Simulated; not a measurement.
# W, a composed functional: a self-consistent calculation at fixed positions

Program: an electronic-structure code (development build), plane waves with its own PAW datasets. The system is an isolated atom, molecule or cluster in a periodic box.

## Input

Lengths are in Å, energies in eV and positions fractional. Keys for the starting density, mixing and convergence are left out.

```yaml
crystal:
  lattice:
    - [10.358514, 0.0, 0.0]
    - [0.0, 10.865865, 0.0]
    - [0.0, 0.0, 10.443274]
  atoms:
    - { symbol: W, position: [0.5, 0.5, 0.5], spin: 4.0 }
kpoints:
  mp_grid: { grid: [1, 1, 1], shift: [0.0, 0.0, 0.0] }
magnetization:
  spin_polarized: true
scf:
  occupations: { method: fermi_dirac }
hamiltonian:
  pseudopotentials: { kind: paw }
  xc: { exchange: { slater: 0.49, pbe: 0.51 }, correlation: lda }
basis:
  ecutwfc: 420
```

## Result

- Free energy: -10295.1356 eV per cell, -10295.1356 eV per atom (its zero depends on the PAW datasets)
- Energy extrapolated to zero smearing: -10295.0339 eV per cell
- Valence electrons: 14
- k-points at the start of the run: 1
- Spin: collinear
- Total spin moment of the cell: about 5.2 μB

Electrons near each atom are the smooth valence density's integral over a sphere (radii in Å: W 1.40). The spheres may overlap, only waves up to 11 Å⁻¹ are summed, and the values aren't ionic charges. The spin moments are the program's own, from other spheres that don't overlap.

| Atom | Electrons | Spin moment, μB |
|---|---|---|
| W 1 | 11.96 | 5.22 |

Long-wave Fourier components of the smooth valence density, as its integral over the cell times exp(-iG·r), in electrons:

| h k l | d, Å | Re | Im |
|---|---|---|---|
| 0 1 0 | 10.866 | -13.2 | 0.00 |
| 0 0 1 | 10.443 | -13.1 | 0.00 |
| 1 0 0 | 10.358 | -13.1 | 0.00 |
| 0 1 1 | 7.529 | 12.4 | 0.00 |
| 0 1 -1 | 7.529 | 12.4 | 0.00 |
| 1 1 0 | 7.497 | 12.4 | 0.00 |
| 1 -1 0 | 7.497 | 12.4 | 0.00 |
| 1 0 1 | 7.354 | 12.3 | 0.00 |
| 1 0 -1 | 7.354 | 12.3 | 0.00 |
| 1 1 1 | 6.090 | -11.7 | 0.00 |
| 1 1 -1 | 6.090 | -11.7 | 0.00 |
| 1 -1 1 | 6.090 | -11.7 | 0.00 |
| 1 -1 -1 | 6.090 | -11.7 | 0.00 |
| 0 2 0 | 5.433 | 11.2 | 0.00 |

This state isn't known to be the ground state.
